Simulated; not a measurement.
# Sc4Cu4, a composed functional: a self-consistent calculation at fixed positions

Program: an electronic-structure code (development build), plane waves with its own PAW datasets. The cell is strained, with displaced atoms. It was generated, and needn't be a real material.

## Input

Lengths are in Å, energies in eV and positions fractional. Keys for the starting density, mixing and convergence are left out.

```yaml
crystal:
  lattice:
    - [3.334645, 3.308495, -3.3003]
    - [-3.319236, 3.305701, 3.312915]
    - [3.359548, 0.014012, 3.339215]
  atoms:
    - { symbol: Sc, position: [0.262944, 0.205511, 0.551846] }
    - { symbol: Sc, position: [0.762106, 0.709262, 0.502753] }
    - { symbol: Sc, position: [0.562487, 0.014309, 0.049189] }
    - { symbol: Sc, position: [0.00216, 0.528461, 0.003123] }
    - { symbol: Cu, position: [0.011086, 0.016986, 0.07961] }
    - { symbol: Cu, position: [0.508434, 0.453011, 0.006114] }
    - { symbol: Cu, position: [0.81978, 0.332198, 0.567685] }
    - { symbol: Cu, position: [0.191479, 0.777412, 0.513736] }
kpoints:
  mp_grid: { grid: [4, 4, 4], shift: [0.0, 0.0, 0.5] }
magnetization:
  spin_polarized: false
scf:
  occupations: { method: fermi_dirac, width: 0.0246 }
  lower_state_search: "off"
hamiltonian:
  pseudopotentials: { kind: paw }
  xc: { exchange: rpw86, correlation: vwn5 }
basis:
  ecutwfc: 420
```

## Result

- Free energy: -35456.3690 eV per cell, -4432.0461 eV per atom (its zero depends on the PAW datasets)
- Energy extrapolated to zero smearing: -35456.3644 eV per cell
- Valence electrons: 120
- k-points at the start of the run: 32
- Spin: not polarised

Electrons near each atom are the smooth valence density's integral over a sphere (radii in Å: Sc 1.40, Cu 1.40). The spheres may overlap, only waves up to 11 Å⁻¹ are summed, and the values aren't ionic charges.

| Atom | Electrons |
|---|---|
| Sc 1 | 9.61 |
| Sc 2 | 9.75 |
| Sc 3 | 9.57 |
| Sc 4 | 9.63 |
| Cu 5 | 18.58 |
| Cu 6 | 18.57 |
| Cu 7 | 18.72 |
| Cu 8 | 18.74 |

Long-wave Fourier components of the smooth valence density, as its integral over the cell times exp(-iG·r), in electrons:

| h k l | d, Å | Re | Im |
|---|---|---|---|
| 1 0 0 | 5.407 | 14.3 | 2.58 |
| 0 1 0 | 5.404 | -4.66 | -4.06 |
| 0 0 1 | 4.737 | -0.47 | -0.21 |
| 1 -1 0 | 4.691 | 0.94 | -19.9 |
| 1 0 1 | 3.578 | -14.8 | 1.76 |
| 0 1 1 | 3.564 | 7.97 | -20.1 |
| 0 1 -1 | 3.560 | -2.52 | 2.57 |
| 1 0 -1 | 3.548 | -10.7 | 5.64 |
| 1 -1 1 | 3.343 | 31.7 | -1.38 |
| 1 -1 -1 | 3.323 | 26.4 | 20.6 |
| 1 1 0 | 3.307 | 27.3 | -6.60 |
| 2 -1 0 | 2.828 | -16.6 | -4.10 |
| 1 -2 0 | 2.826 | 1.42 | 12.7 |
| 1 1 1 | 2.719 | 9.82 | 11.8 |

This state isn't known to be the ground state.
